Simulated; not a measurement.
# F6W2, r2SCAN with spin-orbit coupling: a self-consistent calculation at fixed positions

Program: an electronic-structure code (development build), plane waves with its own PAW datasets. The cell is a known structure type with other elements put in, at an estimated volume. It was generated, and needn't be a real material.

## Input

Lengths are in Å, energies in eV and positions fractional. Keys for the starting density, mixing and convergence are left out.

```yaml
crystal:
  lattice:
    - [2.39669, -4.631604, 0.0]
    - [2.39669, -1.695699, -4.310031]
    - [5.673624, 0.0, 0.0]
  atoms:
    - { symbol: F, position: [0.38, 0.75, 0.75] }
    - { symbol: F, position: [0.12, 0.38, 0.75] }
    - { symbol: F, position: [0.75, 0.12, 0.75] }
    - { symbol: F, position: [0.62, 0.25, 0.25] }
    - { symbol: F, position: [0.88, 0.62, 0.25] }
    - { symbol: F, position: [0.25, 0.88, 0.25] }
    - { symbol: W, position: [0.0, 0.0, 0.0], spin: 1, spin_axis: [1.0, 0.0, 0.0] }
    - { symbol: W, position: [0.5, 0.5, 0.5], spin: -1, spin_axis: [1.0, 0.0, 0.0] }
kpoints:
  mp_grid: { grid: [4, 4, 4], shift: [0.0, 0.0, 0.5] }
magnetization:
  noncollinear: true
  spin_orbit: true
scf:
  occupations: { method: gaussian, width: 0.1839 }
hamiltonian:
  pseudopotentials: { kind: paw_fr }
  xc: r2scan
basis:
  ecutwfc: 500
```

## Result

- Free energy: -25604.5395 eV per cell, -3200.5674 eV per atom (its zero depends on the PAW datasets)
- Energy extrapolated to zero smearing: -25604.5395 eV per cell
- Valence electrons: 70
- k-points at the start of the run: 20
- Spin: spinor wavefunctions
- Total spin moment of the cell: about (0.0, 0.0, 0.0) μB

Electrons near each atom are the smooth valence density's integral over a sphere (radii in Å: F 0.96, W 1.40). The spheres may overlap, only waves up to 11 Å⁻¹ are summed, and the values aren't ionic charges. The spin moments are the program's own, under a smooth weight round each atom that overlaps its neighbours', so an atom can show some of a neighbour's spin and they needn't add up to the total.

| Atom | Electrons | Spin moment (x, y, z), μB |
|---|---|---|
| F 1 | 6.80 | 0.00, 0.00, 0.00 |
| F 2 | 6.80 | 0.00, 0.00, 0.00 |
| F 3 | 6.80 | 0.00, 0.00, 0.00 |
| F 4 | 6.80 | 0.00, 0.00, 0.00 |
| F 5 | 6.80 | 0.00, 0.00, 0.00 |
| F 6 | 6.80 | 0.00, 0.00, 0.00 |
| W 7 | 12.59 | 1.80, 0.00, 0.00 |
| W 8 | 12.59 | -1.80, 0.00, 0.01 |

Long-wave Fourier components of the smooth valence density, as its integral over the cell times exp(-iG·r), in electrons:

| h k l | d, Å | Re | Im |
|---|---|---|---|
| 1 1 0 | 3.828 | 22.5 | 0.00 |
| 0 1 1 | 3.828 | 22.5 | 0.00 |
| 1 0 1 | 3.828 | 22.5 | 0.00 |
| 0 1 -1 | 2.818 | 9.77 | 0.00 |
| 1 0 -1 | 2.818 | 9.77 | 0.00 |
| 1 1 2 | 2.818 | 9.77 | 0.00 |
| 1 -1 0 | 2.607 | -1.93 | 0.00 |
| 1 2 1 | 2.607 | -1.94 | 0.00 |
| 2 1 1 | 2.607 | -1.94 | 0.00 |
| 0 0 2 | 2.404 | -17.3 | 0.00 |
| 1 -1 1 | 2.292 | -22.4 | 0.00 |
| 1 -1 -1 | 2.292 | 22.4 | 0.00 |
| 2 1 0 | 2.292 | -22.4 | 0.00 |
| 1 2 0 | 2.292 | 22.4 | 0.00 |

This state isn't known to be the ground state.
